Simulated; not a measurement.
# Sr2Sn2, a composed functional: a self-consistent calculation at fixed positions

Program: an electronic-structure code (development build), plane waves with its own PAW datasets. The cell is strained, with displaced atoms. It was generated, and needn't be a real material.

## Input

Lengths are in Å, energies in eV and positions fractional. Keys for the starting density, mixing and convergence are left out.

```yaml
crystal:
  lattice:
    - [4.810195, 0.032743, -0.003844]
    - [2.366063, -5.829557, 0.103814]
    - [0.003432, 0.079179, -4.393719]
  atoms:
    - { symbol: Sr, position: [0.14304, 0.708251, 0.711134] }
    - { symbol: Sr, position: [0.880341, 0.289776, 0.22228] }
    - { symbol: Sn, position: [0.498512, 0.163792, 0.721227] }
    - { symbol: Sn, position: [0.595512, 0.834491, 0.238357] }
kpoints:
  mp_grid: { grid: [3, 2, 3], shift: [0, 0, 0] }
magnetization:
  spin_polarized: false
scf:
  occupations: { method: fermi_dirac }
hamiltonian:
  pseudopotentials: { kind: paw }
  xc:
    exchange: pbe
    correlation: pbe
    exx: { coeff: 0.472, omega: 0.312 }
basis:
  ecutwfc: 420
```

## Result

The hybrid ran on the mesh above. Its free energy and density were then corrected to a 4×3×4 mesh, by adding the change that a PBE run showed between the two meshes.

- Free energy: -19164.6093 eV per cell, -4791.1523 eV per atom (its zero depends on the PAW datasets)
- Valence electrons: 48
- k-points at the start of the run: 10
- Spin: not polarised

Electrons near each atom are the smooth valence density's integral over a sphere (radii in Å: Sr 1.40, Sn 1.40). The spheres may overlap, only waves up to 11 Å⁻¹ are summed, and the values aren't ionic charges.

| Atom | Electrons |
|---|---|
| Sr 1 | 8.06 |
| Sr 2 | 8.07 |
| Sn 3 | 12.39 |
| Sn 4 | 12.38 |

Long-wave Fourier components of the smooth valence density, as the integral over the cell of the density times exp(-iG·r), in electrons:

| h k l | d, Å | Re | Im |
|---|---|---|---|
| 0 1 0 | 5.843 | 8.32 | 0.05 |
| 1 0 0 | 4.469 | -10.5 | 5.28 |
| 1 1 0 | 4.427 | -8.09 | 4.08 |
| 0 0 1 | 4.392 | -1.57 | -0.24 |
| 0 1 -1 | 3.573 | -6.16 | -0.13 |
| 0 1 1 | 3.451 | 5.29 | -0.15 |
| 1 0 1 | 3.156 | 12.8 | -0.09 |
| 1 1 -1 | 3.138 | 18.7 | -7.07 |
| 1 0 -1 | 3.109 | -10.8 | 3.76 |
| 1 1 1 | 3.098 | -18.6 | 0.58 |
| 1 -1 0 | 3.047 | -11.8 | 1.80 |
| 1 2 0 | 3.007 | -5.72 | -0.35 |
| 0 2 0 | 2.921 | -15.6 | -0.19 |
| 1 -1 1 | 2.538 | 16.9 | -1.87 |

This state isn't known to be the ground state.
